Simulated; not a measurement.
# V5F15K5, a composed functional: a self-consistent calculation at fixed positions

Program: an electronic-structure code (development build), plane waves with its own PAW datasets. The cell is a slab in vacuum. It was generated, and needn't be a real material.

## Input

Lengths are in Å, energies in eV and positions fractional. Keys for the starting density, mixing and convergence are left out.

```yaml
crystal:
  lattice:
    - [4.172331, 0.0, 0.0]
    - [0.148471, 4.307932, 0.0]
    - [0.0, 0.0, 35.98313355]
  atoms:
    - { symbol: V, position: [0.497374, 0.52154, 0.29935717] }
    - { symbol: V, position: [0.510322, 0.558805, 0.41549201] }
    - { symbol: V, position: [0.521539, 0.570465, 0.52986825] }
    - { symbol: V, position: [0.522919, 0.592511, 0.65128368] }
    - { symbol: V, position: [0.551836, 0.659768, 0.76377822] }
    - { symbol: F, position: [0.502654, 0.013859, 0.28590707] }
    - { symbol: F, position: [0.515348, 0.067827, 0.41156553] }
    - { symbol: F, position: [0.536649, 0.091091, 0.52630628] }
    - { symbol: F, position: [0.525917, 0.107866, 0.64337557] }
    - { symbol: F, position: [0.523779, 0.152358, 0.76321307] }
    - { symbol: F, position: [0.481193, 0.516827, 0.24062388] }
    - { symbol: F, position: [0.494994, 0.566077, 0.35990342] }
    - { symbol: F, position: [0.533734, 0.576166, 0.47238676] }
    - { symbol: F, position: [0.552906, 0.612794, 0.5854968] }
    - { symbol: F, position: [0.534716, 0.607152, 0.70441503] }
    - { symbol: F, position: [0.029041, 0.500407, 0.29778322] }
    - { symbol: F, position: [0.990749, 0.537891, 0.4136207] }
    - { symbol: F, position: [0.068992, 0.567249, 0.52661563] }
    - { symbol: F, position: [0.027385, 0.577974, 0.65090798] }
    - { symbol: F, position: [0.012763, 0.624425, 0.76221786] }
    - { symbol: K, position: [0.001575, 0.013245, 0.23622178] }
    - { symbol: K, position: [0.019583, 0.035219, 0.35537422] }
    - { symbol: K, position: [0.018171, 0.016303, 0.46647866] }
    - { symbol: K, position: [0.010344, 0.125253, 0.58540008] }
    - { symbol: K, position: [0.04087, 0.117457, 0.70792664] }
kpoints:
  mp_grid: { grid: [4, 4, 1], shift: [0.0, 0.5, 0.0] }
magnetization:
  spin_polarized: false
scf:
  occupations: { method: fermi_dirac }
  lower_state_search: "off"
hamiltonian:
  pseudopotentials: { kind: paw }
  xc: { exchange: r2scan, correlation: pbe }
efield:
  axis: 3
  dipole_correction: true
basis:
  ecutwfc: 500
```

## Result

- Free energy: -34460.7502 eV per cell, -1378.4300 eV per atom (its zero depends on the PAW datasets)
- Energy extrapolated to zero smearing: -34460.1700 eV per cell
- Valence electrons: 215
- k-points at the start of the run: 8
- Spin: not polarised

Electrons near each atom are the smooth valence density's integral over a sphere (radii in Å: V 1.40, F 0.96, K 1.40). The spheres may overlap, only waves up to 11 Å⁻¹ are summed, and the values aren't ionic charges.

| Atom | Electrons |
|---|---|
| V 1 | 12.03 |
| V 2 | 12.26 |
| V 3 | 12.34 |
| V 4 | 12.18 |
| V 5 | 12.02 |
| F 6 | 6.74 |
| F 7 | 6.75 |
| F 8 | 6.75 |
| F 9 | 6.74 |
| F 10 | 6.74 |
| F 11 | 6.73 |
| F 12 | 6.76 |
| F 13 | 6.77 |
| F 14 | 6.75 |
| F 15 | 6.78 |
| F 16 | 6.76 |
| F 17 | 6.77 |
| F 18 | 6.78 |
| F 19 | 6.76 |
| F 20 | 6.77 |
| K 21 | 7.80 |
| K 22 | 7.82 |
| K 23 | 7.83 |
| K 24 | 7.81 |
| K 25 | 7.82 |

Long-wave Fourier components of the smooth valence density, as its integral over the cell times exp(-iG·r), in electrons:

| h k l | d, Å | Re | Im |
|---|---|---|---|
| 0 0 1 | 35.983 | -113 | 5.66 |
| 0 0 2 | 17.992 | -29.5 | 4.65 |
| 0 0 3 | 11.994 | 26.4 | -8.03 |
| 0 0 4 | 8.996 | 29.5 | -3.15 |
| 0 0 5 | 7.197 | -7.71 | 0.92 |
| 0 0 6 | 5.997 | -23.2 | 9.53 |
| 0 0 7 | 5.140 | -2.99 | 9.60 |
| 0 0 8 | 4.498 | 13.9 | -43.9 |
| 0 1 0 | 4.308 | -43.6 | 21.6 |
| 0 1 1 | 4.277 | 17.3 | -12.7 |
| 0 1 -1 | 4.277 | 33.5 | -7.89 |
| 0 1 2 | 4.189 | 2.73 | -6.20 |
| 0 1 -2 | 4.189 | 4.24 | -0.58 |
| 1 0 0 | 4.170 | -48.9 | 5.72 |

This state isn't known to be the ground state.
